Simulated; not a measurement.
# Li4Sb4Ru, LDA: a self-consistent calculation at fixed positions

Program: an electronic-structure code (development build), plane waves with its own PAW datasets. The cell is a known structure type with other elements put in, at an estimated volume. It was generated, and needn't be a real material.

## Input

Lengths are in Å, energies in eV and positions fractional. Keys for the starting density, mixing and convergence are left out.

```yaml
crystal:
  lattice:
    - [0.0, 0.0, 5.138836]
    - [3.95939, -3.95939, 2.569418]
    - [3.95939, 3.95939, -2.569418]
  atoms:
    - { symbol: Li, position: [0.211, 0.184, 0.606] }
    - { symbol: Li, position: [0.395, 0.394, 0.184] }
    - { symbol: Li, position: [0.789, 0.816, 0.394] }
    - { symbol: Li, position: [0.605, 0.606, 0.816] }
    - { symbol: Sb, position: [0.292, 0.774, 0.358] }
    - { symbol: Sb, position: [0.066, 0.642, 0.774] }
    - { symbol: Sb, position: [0.708, 0.226, 0.642] }
    - { symbol: Sb, position: [0.934, 0.358, 0.226] }
    - { symbol: Ru, position: [0.0, 0.0, 0.0] }
kpoints:
  mp_grid: { grid: [4, 3, 3], shift: [0.0, 0.0, 0.0] }
magnetization:
  spin_polarized: false
scf:
  occupations: { method: fermi_dirac }
  lower_state_search: "off"
hamiltonian:
  pseudopotentials: { kind: paw }
  xc: lda
basis:
  ecutwfc: 420
```

## Result

- Free energy: -31905.7281 eV per cell, -3545.0809 eV per atom (its zero depends on the PAW datasets)
- Energy extrapolated to zero smearing: -31905.6531 eV per cell
- Valence electrons: 88
- k-points at the start of the run: 19
- Spin: not polarised

Electrons near each atom are the smooth valence density's integral over a sphere (radii in Å: Li 1.40, Sb 1.40, Ru 1.40). The spheres may overlap, only waves up to 11 Å⁻¹ are summed, and the values aren't ionic charges.

| Atom | Electrons |
|---|---|
| Li 1 | 3.19 |
| Li 2 | 3.19 |
| Li 3 | 3.19 |
| Li 4 | 3.19 |
| Sb 5 | 13.41 |
| Sb 6 | 13.41 |
| Sb 7 | 13.41 |
| Sb 8 | 13.41 |
| Ru 9 | 15.75 |

Long-wave Fourier components of the smooth valence density, as its integral over the cell times exp(-iG·r), in electrons:

| h k l | d, Å | Re | Im |
|---|---|---|---|
| 0 0 1 | 5.599 | -0.20 | 0.00 |
| 0 1 0 | 5.599 | -0.19 | 0.00 |
| 1 0 0 | 4.311 | 24.8 | 0.00 |
| 1 1 0 | 4.311 | 24.8 | 0.00 |
| 1 0 -1 | 4.311 | 24.8 | 0.00 |
| 1 1 -1 | 4.311 | 24.8 | 0.00 |
| 0 1 -1 | 3.959 | 5.19 | 0.00 |
| 0 1 1 | 3.959 | 5.19 | 0.00 |
| 1 0 1 | 2.916 | 6.78 | 0.00 |
| 1 1 1 | 2.916 | -15.9 | 0.00 |
| 1 -1 0 | 2.916 | -15.9 | 0.00 |
| 1 -1 -1 | 2.916 | 6.78 | 0.00 |
| 1 0 -2 | 2.916 | -16.0 | 0.00 |
| 1 1 -2 | 2.916 | 6.78 | 0.00 |

This state isn't known to be the ground state.
